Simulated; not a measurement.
# TbS2Rb, PBE: a self-consistent calculation at fixed positions

Program: an electronic-structure code (development build), plane waves with its own PAW datasets. The cell matches entry 4030797 of the Crystallography Open Database, at 0.982 times its volume per atom.

## Input

Lengths are in Å, energies in eV and positions fractional. Keys for the starting density, mixing and convergence are left out.

```yaml
crystal:
  lattice:
    - [2.02741, 3.511574, 0.0]
    - [-2.02741, 3.511574, 0.0]
    - [-2.02741, 1.170521, 7.577614]
  atoms:
    - { symbol: Tb, position: [0.5, 0.0, 0.5] }
    - { symbol: S, position: [0.2315, 0.537, 0.6945] }
    - { symbol: S, position: [0.7685, 0.463, 0.3055] }
    - { symbol: Rb, position: [0.0, 0.0, 0.0] }
kpoints:
  mp_grid: { grid: [5, 5, 3], shift: [0.0, 0.0, 0.5] }
magnetization:
  spin_polarized: false
scf:
  occupations: { method: fermi_dirac }
  lower_state_search: "off"
hamiltonian:
  pseudopotentials: { kind: paw }
  xc: pbe
basis:
  ecutwfc: 420
```

## Result

- Free energy: -15017.0598 eV per cell, -3754.2650 eV per atom (its zero depends on the PAW datasets)
- Energy extrapolated to zero smearing: -15016.6586 eV per cell
- Valence electrons: 40
- k-points at the start of the run: 24
- Spin: not polarised

Electrons near each atom are the smooth valence density's integral over a sphere (radii in Å: Tb 1.40, S 1.32, Rb 1.40). The spheres may overlap, only waves up to 11 Å⁻¹ are summed, and the values aren't ionic charges.

| Atom | Electrons |
|---|---|
| Tb 1 | 16.82 |
| S 2 | 5.36 |
| S 3 | 5.36 |
| Rb 4 | 7.49 |

Long-wave Fourier components of the smooth valence density, as its integral over the cell times exp(-iG·r), in electrons:

| h k l | d, Å | Re | Im |
|---|---|---|---|
| 0 0 1 | 7.578 | -13.2 | 0.00 |
| 0 0 2 | 3.789 | 13.1 | 0.00 |
| 1 1 0 | 3.470 | -7.06 | 0.00 |
| 1 0 0 | 3.470 | -7.06 | 0.00 |
| 0 1 1 | 3.470 | -7.06 | 0.00 |
| 1 0 -1 | 3.355 | 11.1 | 0.00 |
| 1 1 1 | 3.355 | 11.1 | 0.00 |
| 0 1 0 | 3.355 | 11.1 | 0.00 |
| 1 0 1 | 2.987 | 20.5 | 0.00 |
| 1 1 -1 | 2.987 | 20.5 | 0.00 |
| 0 1 2 | 2.987 | 20.5 | 0.00 |
| 1 1 2 | 2.779 | -4.64 | 0.00 |
| 1 0 -2 | 2.779 | -4.64 | 0.00 |
| 0 1 -1 | 2.779 | -4.64 | 0.00 |

This state isn't known to be the ground state.
